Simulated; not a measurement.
# Sn2Nd2Au2, PBE: a self-consistent calculation at fixed positions

Program: an electronic-structure code (development build), plane waves with its own PAW datasets. The cell is a known structure type with other elements put in, at an estimated volume. It was generated, and needn't be a real material.

## Input

Lengths are in Å, energies in eV and positions fractional. Keys for the starting density, mixing and convergence are left out.

```yaml
crystal:
  lattice:
    - [0.0, 3.35502491, 3.35502491]
    - [3.35502491, 0.0, 3.35502491]
    - [6.71004982, 6.71004982, 0.0]
  atoms:
    - { symbol: Sn, position: [0.0, 0.0, 0.0] }
    - { symbol: Sn, position: [0.0, 0.0, 0.5] }
    - { symbol: Nd, position: [0.5, 0.5, 0.25], spin: 3.0 }
    - { symbol: Nd, position: [0.5, 0.5, 0.75], spin: -3.0 }
    - { symbol: Au, position: [0.25, 0.25, 0.125] }
    - { symbol: Au, position: [0.25, 0.25, 0.625] }
kpoints:
  mp_grid: { grid: [5, 5, 3], shift: [0.5, 0.5, 0.5] }
magnetization:
  spin_polarized: true
scf:
  occupations: { method: gaussian, width: 0.0476 }
hamiltonian:
  pseudopotentials: { kind: paw }
  xc: pbe
basis:
  ecutwfc: 420
```

## Result

- Free energy: -53013.4401 eV per cell, -8835.5733 eV per atom (its zero depends on the PAW datasets)
- Energy extrapolated to zero smearing: -53013.4383 eV per cell
- Valence electrons: 94
- k-points at the start of the run: 38 (the crystal's symmetry wasn't imposed)
- Spin: collinear
- Total spin moment of the cell: about 0.0 μB

Electrons near each atom are the smooth valence density's integral over a sphere (radii in Å: Sn 1.40, Nd 1.40, Au 1.40). The spheres may overlap, only waves up to 11 Å⁻¹ are summed, and the values aren't ionic charges. The spin moments are the program's own, from other spheres that don't overlap.

| Atom | Electrons | Spin moment, μB |
|---|---|---|
| Sn 1 | 12.32 | 0.00 |
| Sn 2 | 12.32 | 0.00 |
| Nd 3 | 11.62 | 3.13 |
| Nd 4 | 11.62 | -3.13 |
| Au 5 | 18.04 | -0.01 |
| Au 6 | 18.04 | 0.01 |

Long-wave Fourier components of the smooth valence density, as the integral over the cell of the density times exp(-iG·r), in electrons:

| h k l | d, Å | Re | Im |
|---|---|---|---|
| 0 0 2 | 3.874 | 2.61 | -28.2 |
| 0 1 0 | 3.874 | 2.60 | -28.2 |
| 1 0 0 | 3.874 | 2.61 | -28.2 |
| 1 1 2 | 3.874 | 2.60 | 28.2 |
| 0 1 2 | 3.355 | 7.15 | -0.01 |
| 1 0 2 | 3.355 | 7.15 | 0.01 |
| 1 1 0 | 3.355 | 7.15 | -0.02 |
| 0 1 -2 | 2.372 | 40.1 | 0.02 |
| 1 0 -2 | 2.372 | 40.1 | 0.00 |
| 1 1 4 | 2.372 | 40.1 | 0.00 |
| 1 2 2 | 2.372 | 40.1 | 0.01 |
| 1 -1 0 | 2.372 | 40.1 | -0.01 |
| 2 1 2 | 2.372 | 40.1 | 0.00 |
| 0 1 4 | 2.023 | 3.98 | 14.1 |

This state isn't known to be the ground state. An open f shell has many self-consistent states, and a run often ends in a higher one.
